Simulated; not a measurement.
# Ag4Eu2Si4, PBE: a self-consistent calculation at fixed positions

Program: an electronic-structure code (development build), plane waves with its own PAW datasets. The cell matches entry 2310072 of the Crystallography Open Database, at 0.989 times its volume per atom.

## Input

Lengths are in Å, energies in eV and positions fractional. Keys for the starting density, mixing and convergence are left out.

```yaml
crystal:
  lattice:
    - [0.0, 4.15390365, 0.0]
    - [2.07695182, -2.07695182, 5.5484996]
    - [-4.15390365, 0.0, 11.0969992]
  atoms:
    - { symbol: Ag, position: [0.125, 0.25, 0.625], spin: 0.0 }
    - { symbol: Ag, position: [0.625, 0.25, 0.125], spin: 0.0 }
    - { symbol: Ag, position: [0.375, 0.75, 0.875], spin: 0.0 }
    - { symbol: Ag, position: [0.875, 0.75, 0.375], spin: 0.0 }
    - { symbol: Eu, position: [0.0, 0.0, 0.0], spin: 7.0 }
    - { symbol: Eu, position: [0.5, 0.0, 0.5], spin: -7.0 }
    - { symbol: Si, position: [0.189, 0.378, 0.189], spin: 0.0 }
    - { symbol: Si, position: [0.689, 0.378, 0.689], spin: 0.0 }
    - { symbol: Si, position: [0.311, 0.622, 0.311], spin: 0.0 }
    - { symbol: Si, position: [0.811, 0.622, 0.811], spin: 0.0 }
kpoints:
  mp_grid: { grid: [5, 5, 3], shift: [0.0, 0.0, 0.5] }
magnetization:
  spin_polarized: true
scf:
  occupations: { method: methfessel_paxton, width: 0.0216 }
hamiltonian:
  pseudopotentials: { kind: paw }
  xc: pbe
basis:
  ecutwfc: 420
```

## Result

- Free energy: -50441.0930 eV per cell, -5044.1093 eV per atom (its zero depends on the PAW datasets)
- Energy extrapolated to zero smearing: -50441.0930 eV per cell
- Valence electrons: 126
- k-points at the start of the run: 24
- Spin: collinear
- Total spin moment of the cell: about 0.0 μB

Electrons near each atom are the smooth valence density's integral over a sphere (radii in Å: Ag 1.40, Eu 1.40, Si 1.40). The spheres may overlap, only waves up to 11 Å⁻¹ are summed, and the values aren't ionic charges. The spin moments are the program's own, from other spheres that don't overlap.

| Atom | Electrons | Spin moment, μB |
|---|---|---|
| Ag 1 | 18.35 | 0.00 |
| Ag 2 | 18.35 | 0.00 |
| Ag 3 | 18.35 | 0.00 |
| Ag 4 | 18.35 | 0.00 |
| Eu 5 | 14.78 | 6.68 |
| Eu 6 | 14.78 | -6.68 |
| Si 7 | 3.42 | 0.00 |
| Si 8 | 3.42 | 0.00 |
| Si 9 | 3.42 | 0.00 |
| Si 10 | 3.42 | 0.00 |

Long-wave Fourier components of the smooth valence density, as the integral over the cell of the density times exp(-iG·r), in electrons:

| h k l | d, Å | Re | Im |
|---|---|---|---|
| 0 1 2 | 5.548 | -38.2 | 0.00 |
| 1 0 1 | 3.890 | 18.0 | 0.00 |
| 1 -1 -1 | 3.890 | 18.0 | 0.00 |
| 0 0 2 | 3.890 | 18.1 | 0.00 |
| 0 1 0 | 3.890 | 18.1 | 0.00 |
| 1 0 -1 | 2.937 | -26.8 | 0.00 |
| 1 -1 1 | 2.937 | -26.8 | 0.00 |
| 0 2 4 | 2.774 | 61.9 | 0.00 |
| 1 1 3 | 2.763 | 20.1 | 0.00 |
| 1 -2 -3 | 2.763 | 20.1 | 0.00 |
| 0 1 4 | 2.763 | 20.1 | 0.00 |
| 0 2 2 | 2.763 | 20.1 | 0.00 |
| 1 -1 -3 | 2.596 | 61.6 | 0.00 |
| 1 0 3 | 2.596 | 61.6 | 0.00 |

This state isn't known to be the ground state.
